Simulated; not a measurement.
# FeS2Rb, r2SCANh: a self-consistent calculation at fixed positions

Program: an electronic-structure code (development build), plane waves with its own PAW datasets. The cell is a known structure type with other elements put in, at an estimated volume. It was generated, and needn't be a real material.

## Input

Lengths are in Å, energies in eV and positions fractional. Keys for the starting density, mixing and convergence are left out.

```yaml
crystal:
  lattice:
    - [1.91644, 3.319371, 0.0]
    - [-1.91644, 3.319371, 0.0]
    - [-1.91644, 1.106454, 7.08795]
  atoms:
    - { symbol: Fe, position: [0.5, 0.0, 0.5], spin: 4.0 }
    - { symbol: S, position: [0.2319, 0.5362, 0.6957] }
    - { symbol: S, position: [0.7681, 0.4638, 0.3043] }
    - { symbol: Rb, position: [0.0, 0.0, 0.0] }
kpoints:
  mp_grid: { grid: [6, 6, 3], shift: [0, 0, 0] }
magnetization:
  spin_polarized: true
scf:
  occupations: { method: fermi_dirac }
hamiltonian:
  pseudopotentials: { kind: paw }
  xc: r2scanh
basis:
  ecutwfc: 500
```

## Result

- Free energy: -9577.3637 eV per cell, -2394.3409 eV per atom (its zero depends on the PAW datasets)
- Energy extrapolated to zero smearing: -9577.3635 eV per cell
- Valence electrons: 37
- k-points at the start of the run: 34
- Spin: collinear
- Total spin moment of the cell: about 5.0 μB

Electrons near each atom are the smooth valence density's integral over a sphere (radii in Å: Fe 1.40, S 1.32, Rb 1.40). The spheres may overlap, only waves up to 11 Å⁻¹ are summed, and the values aren't ionic charges. The spin moments are the program's own, from other spheres that don't overlap.

| Atom | Electrons | Spin moment, μB |
|---|---|---|
| Fe 1 | 14.77 | 4.02 |
| S 2 | 5.33 | 0.34 |
| S 3 | 5.33 | 0.34 |
| Rb 4 | 7.54 | 0.03 |

Long-wave Fourier components of the smooth valence density, as the integral over the cell of the density times exp(-iG·r), in electrons:

| h k l | d, Å | Re | Im |
|---|---|---|---|
| 0 0 1 | 7.088 | -10.7 | 0.00 |
| 0 0 2 | 3.544 | 11.8 | 0.00 |
| 0 1 1 | 3.280 | -6.33 | 0.00 |
| 1 0 0 | 3.280 | -6.33 | 0.00 |
| 1 1 0 | 3.280 | -6.33 | 0.00 |
| 0 1 0 | 3.168 | 10.3 | 0.00 |
| 1 0 -1 | 3.168 | 10.3 | 0.00 |
| 1 1 1 | 3.168 | 10.3 | 0.00 |
| 0 1 2 | 2.816 | 18.9 | 0.00 |
| 1 0 1 | 2.816 | 18.9 | 0.00 |
| 1 1 -1 | 2.816 | 18.9 | 0.00 |
| 0 1 -1 | 2.617 | -4.75 | 0.00 |
| 1 0 -2 | 2.617 | -4.75 | 0.00 |
| 1 1 2 | 2.617 | -4.75 | 0.00 |

This state isn't known to be the ground state. A hybrid can settle in a wrong state on a partly filled d or f shell, so these values are doubtful.
